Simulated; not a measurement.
# TlSm3, a composed functional: a self-consistent calculation at fixed positions

Program: an electronic-structure code (development build), plane waves with its own PAW datasets. The cell is a known structure type with other elements put in, at an estimated volume. It was generated, and needn't be a real material.

## Input

Lengths are in Å, energies in eV and positions fractional. Keys for the starting density, mixing and convergence are left out.

```yaml
crystal:
  lattice:
    - [4.952236, 0.0, 0.0]
    - [0.0, 4.952236, 0.0]
    - [0.0, 0.0, 4.952236]
  atoms:
    - { symbol: Tl, position: [0.0, 0.0, 0.0] }
    - { symbol: Sm, position: [0.0, 0.5, 0.5], spin: 5.0 }
    - { symbol: Sm, position: [0.5, 0.0, 0.5], spin: 5.0 }
    - { symbol: Sm, position: [0.5, 0.5, 0.0], spin: 5.0 }
kpoints:
  mp_grid: { grid: [2, 2, 2], shift: [0, 0, 0] }
magnetization:
  spin_polarized: true
scf:
  occupations: { method: fermi_dirac }
hamiltonian:
  pseudopotentials: { kind: paw }
  xc:
    exchange: pbe
    correlation: pbe
    exx: { coeff: 0.446, omega: 0.226 }
basis:
  ecutwfc: 420
```

## Result

The hybrid ran on the mesh above. Its free energy and density were then corrected to a 4×4×4 mesh, by adding the change that a PBE run showed between the two meshes.

- Free energy: -36196.6072 eV per cell, -9049.1518 eV per atom (its zero depends on the PAW datasets)
- Valence electrons: 61
- Spin: collinear
- Total spin moment of the cell: about 19.7 μB

Electrons near each atom are the smooth valence density's integral over a sphere (radii in Å: Tl 1.40, Sm 1.40). The spheres may overlap, only waves up to 11 Å⁻¹ are summed, and the values aren't ionic charges. The spin moments are the program's own, from other spheres that don't overlap.

| Atom | Electrons | Spin moment, μB |
|---|---|---|
| Tl 1 | 11.43 | 0.11 |
| Sm 2 | 13.90 | 6.23 |
| Sm 3 | 13.90 | 6.24 |
| Sm 4 | 13.90 | 6.24 |

Long-wave Fourier components of the smooth valence density, as its integral over the cell times exp(-iG·r), in electrons:

| h k l | d, Å | Re | Im |
|---|---|---|---|
| 0 0 1 | 4.952 | -2.15 | 0.00 |
| 0 1 0 | 4.952 | -2.15 | 0.00 |
| 1 0 0 | 4.952 | -2.13 | 0.00 |
| 0 1 1 | 3.502 | -1.92 | 0.00 |
| 0 1 -1 | 3.502 | -1.92 | 0.00 |
| 1 0 1 | 3.502 | -1.92 | 0.00 |
| 1 0 -1 | 3.502 | -1.89 | 0.00 |
| 1 1 0 | 3.502 | -1.92 | 0.00 |
| 1 -1 0 | 3.502 | -1.89 | 0.00 |
| 1 1 1 | 2.859 | 31.8 | 0.00 |
| 1 1 -1 | 2.859 | 31.8 | 0.00 |
| 1 -1 1 | 2.859 | 31.8 | 0.00 |
| 1 -1 -1 | 2.859 | 31.8 | 0.00 |
| 0 0 2 | 2.476 | 27.2 | 0.00 |

A later search on this cell and these settings reached a state 77 meV per atom lower, so the state above isn't the ground state. An open f shell has many self-consistent states, and a run often ends in a higher one.
